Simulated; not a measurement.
# NiF6Ti, r2SCAN: a self-consistent calculation at fixed positions

Program: an electronic-structure code (development build), plane waves with its own PAW datasets. The cell is a known structure type with other elements put in, at an estimated volume. It was generated, and needn't be a real material.

## Input

Lengths are in Å, energies in eV and positions fractional. Keys for the starting density, mixing and convergence are left out.

```yaml
crystal:
  lattice:
    - [4.95325218, 0.0, 0.0]
    - [-2.47662609, 4.28964416, 0.0]
    - [-2.47662609, 1.42988172, 4.36859551]
  atoms:
    - { symbol: Ni, position: [0.5, 0.5, 0.5], spin: -0.53 }
    - { symbol: F, position: [0.421, 0.981, 0.249] }
    - { symbol: F, position: [0.019, 0.191, 0.249] }
    - { symbol: F, position: [0.809, 0.579, 0.249] }
    - { symbol: F, position: [0.579, 0.019, 0.751] }
    - { symbol: F, position: [0.981, 0.809, 0.751] }
    - { symbol: F, position: [0.191, 0.421, 0.751] }
    - { symbol: Ti, position: [0.0, 0.0, 0.0], spin: 4.0 }
kpoints:
  mp_grid: { grid: [5, 5, 4], shift: [0.5, 0.5, 0.0] }
magnetization:
  spin_polarized: true
scf:
  occupations: { method: fermi_dirac, width: 0.0147 }
  lower_state_search: "off"
hamiltonian:
  pseudopotentials: { kind: paw }
  xc: r2scan
basis:
  ecutwfc: 500
```

## Result

- Free energy: -13214.0792 eV per cell, -1651.7599 eV per atom (its zero depends on the PAW datasets)
- Valence electrons: 72
- Spin: collinear
- Total spin moment of the cell: about -2.0 μB

Electrons near each atom are the smooth valence density's integral over a sphere (radii in Å: Ni 1.38, F 0.96, Ti 1.40). The spheres may overlap, only waves up to 11 Å⁻¹ are summed, and the values aren't ionic charges. The spin moments are the program's own, from other spheres that don't overlap.

| Atom | Electrons | Spin moment, μB |
|---|---|---|
| Ni 1 | 16.59 | -1.79 |
| F 2 | 6.73 | -0.03 |
| F 3 | 6.73 | -0.03 |
| F 4 | 6.73 | -0.03 |
| F 5 | 6.73 | -0.03 |
| F 6 | 6.73 | -0.03 |
| F 7 | 6.73 | -0.03 |
| Ti 8 | 12.22 | 0.00 |

Long-wave Fourier components of the smooth valence density, as its integral over the cell times exp(-iG·r), in electrons:

| h k l | d, Å | Re | Im |
|---|---|---|---|
| 0 0 1 | 4.369 | -6.09 | 0.00 |
| 0 1 0 | 4.077 | -0.44 | 0.00 |
| 1 0 0 | 4.077 | -0.44 | 0.00 |
| 1 -1 -1 | 4.077 | -0.44 | 0.00 |
| 1 -1 0 | 3.589 | 18.2 | 0.00 |
| 0 1 1 | 3.589 | 18.2 | 0.00 |
| 1 0 -1 | 3.589 | 18.2 | 0.00 |
| 0 1 -1 | 2.604 | 22.1 | 0.00 |
| 1 -1 -2 | 2.604 | 22.1 | 0.00 |
| 1 0 1 | 2.604 | 22.1 | 0.00 |
| 1 1 0 | 2.477 | 5.22 | 0.00 |
| 1 -2 -1 | 2.477 | 5.22 | 0.00 |
| 2 -1 -1 | 2.477 | 5.22 | 0.00 |
| 0 1 2 | 2.237 | -10.3 | 0.00 |

This state isn't known to be the ground state.
